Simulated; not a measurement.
# N4C4Na4S4, r2SCAN: a self-consistent calculation at fixed positions

Program: an electronic-structure code (development build), plane waves with its own PAW datasets. The cell is disordered. It was generated, and needn't be a real material.

## Input

Lengths are in Å, energies in eV and positions fractional. Keys for the starting density, mixing and convergence are left out.

```yaml
crystal:
  lattice:
    - [6.974057, 0.859675, 0.81653]
    - [1.234784, 6.514159, 1.096278]
    - [-1.623374, -0.13163, 7.240335]
  atoms:
    - { symbol: "N", position: [0.081841, 0.153342, 0.721149] }
    - { symbol: "N", position: [0.739077, 0.736272, 0.209206] }
    - { symbol: "N", position: [0.074285, 0.587755, 0.030073] }
    - { symbol: "N", position: [0.529734, 0.478254, 0.555818] }
    - { symbol: C, position: [0.762328, 0.16525, 0.556618] }
    - { symbol: C, position: [0.425932, 0.265254, 0.743542] }
    - { symbol: C, position: [0.641013, 0.191411, 0.229362] }
    - { symbol: C, position: [0.07042, 0.977178, 0.494844] }
    - { symbol: Na, position: [0.761879, 0.372734, 0.90796] }
    - { symbol: Na, position: [0.495171, 0.91495, 0.533177] }
    - { symbol: Na, position: [0.014251, 0.585945, 0.595394] }
    - { symbol: Na, position: [0.346477, 0.023619, 0.056108] }
    - { symbol: S, position: [0.966431, 0.942845, 0.180869] }
    - { symbol: S, position: [0.813032, 0.896717, 0.855806] }
    - { symbol: S, position: [0.3202, 0.388957, 0.324538] }
    - { symbol: S, position: [0.975073, 0.310859, 0.297338] }
kpoints:
  mp_grid: { grid: [3, 3, 3], shift: [0.0, 0.0, 0.5] }
magnetization:
  spin_polarized: false
scf:
  occupations: { method: fermi_dirac }
  lower_state_search: "off"
hamiltonian:
  pseudopotentials: { kind: paw }
  xc: r2scan
basis:
  ecutwfc: 500
```

## Result

- Free energy: -12085.7692 eV per cell, -755.3606 eV per atom (its zero depends on the PAW datasets)
- Energy extrapolated to zero smearing: -12085.5356 eV per cell
- Valence electrons: 96
- k-points at the start of the run: 14
- Spin: not polarised

Electrons near each atom are the smooth valence density's integral over a sphere (radii in Å: N 1.02, C 1.06, Na 1.40, S 1.32). The spheres may overlap, only waves up to 11 Å⁻¹ are summed, and the values aren't ionic charges.

| Atom | Electrons |
|---|---|
| N 1 | 4.23 |
| N 2 | 4.18 |
| N 3 | 4.17 |
| N 4 | 4.24 |
| C 5 | 2.95 |
| C 6 | 2.94 |
| C 7 | 2.98 |
| C 8 | 3.05 |
| Na 9 | 8.15 |
| Na 10 | 8.15 |
| Na 11 | 8.14 |
| Na 12 | 8.12 |
| S 13 | 4.89 |
| S 14 | 4.91 |
| S 15 | 4.89 |
| S 16 | 4.92 |

Long-wave Fourier components of the smooth valence density, as the integral over the cell of the density times exp(-iG·r), in electrons:

| h k l | d, Å | Re | Im |
|---|---|---|---|
| 0 0 1 | 7.304 | -4.81 | -0.10 |
| 1 0 0 | 6.636 | 7.02 | 6.64 |
| 0 1 0 | 6.306 | 5.16 | -8.42 |
| 1 1 0 | 5.591 | -8.04 | 0.76 |
| 1 0 -1 | 5.312 | 6.66 | 3.06 |
| 0 1 1 | 5.152 | 4.92 | -4.84 |
| 1 0 1 | 4.590 | 0.99 | 4.02 |
| 0 1 -1 | 4.467 | 0.37 | 1.14 |
| 1 1 1 | 4.449 | 1.40 | -0.48 |
| 1 1 -1 | 4.431 | -1.77 | -4.85 |
| 1 -1 0 | 3.961 | -7.39 | -7.96 |
| 1 -1 -1 | 3.773 | -4.29 | -6.85 |
| 0 0 2 | 3.652 | 8.73 | -11.7 |
| 2 1 0 | 3.445 | 2.41 | 14.4 |

This state isn't known to be the ground state.
